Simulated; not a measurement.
# Y3Ga3Mg3, a composed functional: a self-consistent calculation at fixed positions

Program: an electronic-structure code (development build), plane waves with its own PAW datasets. The cell matches entry 2216819 of the Crystallography Open Database, at 0.985 times its volume per atom.

## Input

Lengths are in Å, energies in eV and positions fractional. Keys for the starting density, mixing and convergence are left out.

```yaml
crystal:
  lattice:
    - [3.616068, 6.263212, 0.0]
    - [-3.616068, 6.263212, 0.0]
    - [0.0, 0.0, 4.398143]
  atoms:
    - { symbol: "Y", position: [0.57308, 0.42692, 0.5] }
    - { symbol: "Y", position: [0.42692, 0.0, 0.5] }
    - { symbol: "Y", position: [0.0, 0.57308, 0.5] }
    - { symbol: Ga, position: [0.3333, 0.3334, 0.0] }
    - { symbol: Ga, position: [0.6667, 0.6666, 0.0] }
    - { symbol: Ga, position: [0.0, 0.0, 0.5] }
    - { symbol: Mg, position: [0.2443, 0.7557, 0.0] }
    - { symbol: Mg, position: [0.7557, 0.0, 0.0] }
    - { symbol: Mg, position: [0.0, 0.2443, 0.0] }
kpoints:
  mp_grid: { grid: [3, 3, 4], shift: [0.0, 0.0, 0.5] }
magnetization:
  spin_polarized: false
scf:
  occupations: { method: fermi_dirac, width: 0.0233 }
  lower_state_search: "off"
hamiltonian:
  pseudopotentials: { kind: paw }
  xc: { exchange: r2scan, correlation: pbesol }
basis:
  ecutwfc: 500
```

## Result

- Free energy: -28776.1640 eV per cell, -3197.3516 eV per atom (its zero depends on the PAW datasets)
- Energy extrapolated to zero smearing: -28776.1640 eV per cell
- Valence electrons: 102
- k-points at the start of the run: 8
- Spin: not polarised

Electrons near each atom are the smooth valence density's integral over a sphere (radii in Å: Y 1.40, Ga 1.40, Mg 1.40). The spheres may overlap, only waves up to 11 Å⁻¹ are summed, and the values aren't ionic charges.

| Atom | Electrons |
|---|---|
| Y 1 | 8.80 |
| Y 2 | 8.80 |
| Y 3 | 8.80 |
| Ga 4 | 12.23 |
| Ga 5 | 12.23 |
| Ga 6 | 12.18 |
| Mg 7 | 8.99 |
| Mg 8 | 8.99 |
| Mg 9 | 8.99 |

Long-wave Fourier components of the smooth valence density, as its integral over the cell times exp(-iG·r), in electrons:

| h k l | d, Å | Re | Im |
|---|---|---|---|
| 0 1 0 | 6.263 | 2.49 | 0.00 |
| 1 1 0 | 6.263 | 2.51 | 0.00 |
| 1 0 0 | 6.263 | 2.51 | 0.00 |
| 0 0 1 | 4.398 | 13.5 | 0.00 |
| 1 2 0 | 3.616 | 15.8 | 4.23 |
| 1 -1 0 | 3.616 | 15.8 | 4.23 |
| 2 1 0 | 3.616 | 15.8 | -4.23 |
| 0 1 1 | 3.599 | -6.95 | 0.00 |
| 0 1 -1 | 3.599 | -6.95 | 0.00 |
| 1 0 1 | 3.599 | -6.94 | 0.00 |
| 1 0 -1 | 3.599 | -6.94 | 0.00 |
| 1 1 1 | 3.599 | -6.94 | 0.00 |
| 1 1 -1 | 3.599 | -6.94 | 0.00 |
| 0 2 0 | 3.132 | 4.77 | 0.00 |

This state isn't known to be the ground state.
